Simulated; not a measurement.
# Ba2CaTeO6, r2SCAN: a self-consistent calculation at fixed positions

Program: an electronic-structure code (development build), plane waves with its own PAW datasets. The cell is a known structure type with other elements put in, at an estimated volume, with no exact symmetry. It was generated, and needn't be a real material.

## Input

Lengths are in Å, energies in eV and positions fractional. Keys for the starting density, mixing and convergence are left out.

```yaml
crystal:
  lattice:
    - [0.06084862, 4.19300708, 4.14637176]
    - [4.20469711, 0.04588934, 4.16133104]
    - [4.22735399, 4.23062324, 0.02323246]
  atoms:
    - { symbol: Ba, position: [0.222472, 0.23831, 0.229224] }
    - { symbol: Ba, position: [0.791842, 0.766316, 0.704176] }
    - { symbol: Ca, position: [0.99342, 0.95936, 0.038759] }
    - { symbol: Te, position: [0.512454, 0.519996, 0.47195] }
    - { symbol: O, position: [0.675002, 0.280276, 0.297224] }
    - { symbol: O, position: [0.27672, 0.692597, 0.293622] }
    - { symbol: O, position: [0.284035, 0.742001, 0.736209] }
    - { symbol: O, position: [0.730476, 0.265301, 0.695515] }
    - { symbol: O, position: [0.248011, 0.228941, 0.739222] }
    - { symbol: O, position: [0.706107, 0.7364, 0.295599] }
kpoints:
  mp_grid: { grid: [4, 4, 4], shift: [0.0, 0.5, 0.0] }
magnetization:
  spin_polarized: false
scf:
  occupations: { method: fermi_dirac }
  lower_state_search: "off"
hamiltonian:
  pseudopotentials: { kind: paw }
  xc: r2scan
basis:
  ecutwfc: 500
```

## Result

- Free energy: -24163.6941 eV per cell, -2416.3694 eV per atom (its zero depends on the PAW datasets)
- Energy extrapolated to zero smearing: -24163.6941 eV per cell
- Valence electrons: 82
- k-points at the start of the run: 32
- Spin: not polarised

Electrons near each atom are the smooth valence density's integral over a sphere (radii in Å: Ba 1.40, Ca 1.40, Te 1.40, O 0.95). The spheres may overlap, only waves up to 11 Å⁻¹ are summed, and the values aren't ionic charges.

| Atom | Electrons |
|---|---|
| Ba 1 | 7.37 |
| Ba 2 | 7.39 |
| Ca 3 | 8.84 |
| Te 4 | 16.33 |
| O 5 | 5.90 |
| O 6 | 5.93 |
| O 7 | 5.72 |
| O 8 | 5.81 |
| O 9 | 5.64 |
| O 10 | 6.00 |

Long-wave Fourier components of the smooth valence density, as its integral over the cell times exp(-iG·r), in electrons:

| h k l | d, Å | Re | Im |
|---|---|---|---|
| 1 1 1 | 4.867 | -8.78 | -0.04 |
| 0 0 1 | 4.831 | -13.0 | -3.60 |
| 0 1 0 | 4.797 | -7.20 | 3.04 |
| 1 0 0 | 4.774 | -8.59 | 0.37 |
| 1 0 1 | 4.188 | 19.3 | -1.59 |
| 0 1 1 | 4.185 | 18.7 | 2.07 |
| 1 1 0 | 4.142 | 18.1 | -0.54 |
| 1 1 2 | 2.990 | 13.0 | 2.88 |
| 1 2 1 | 2.958 | 11.4 | 2.42 |
| 2 1 1 | 2.948 | 11.7 | -2.69 |
| 0 1 -1 | 2.942 | 12.3 | -3.82 |
| 1 -1 0 | 2.931 | 13.5 | -0.95 |
| 1 0 -1 | 2.930 | 13.0 | -6.77 |
| 1 2 2 | 2.542 | -0.02 | -0.36 |

This state isn't known to be the ground state.
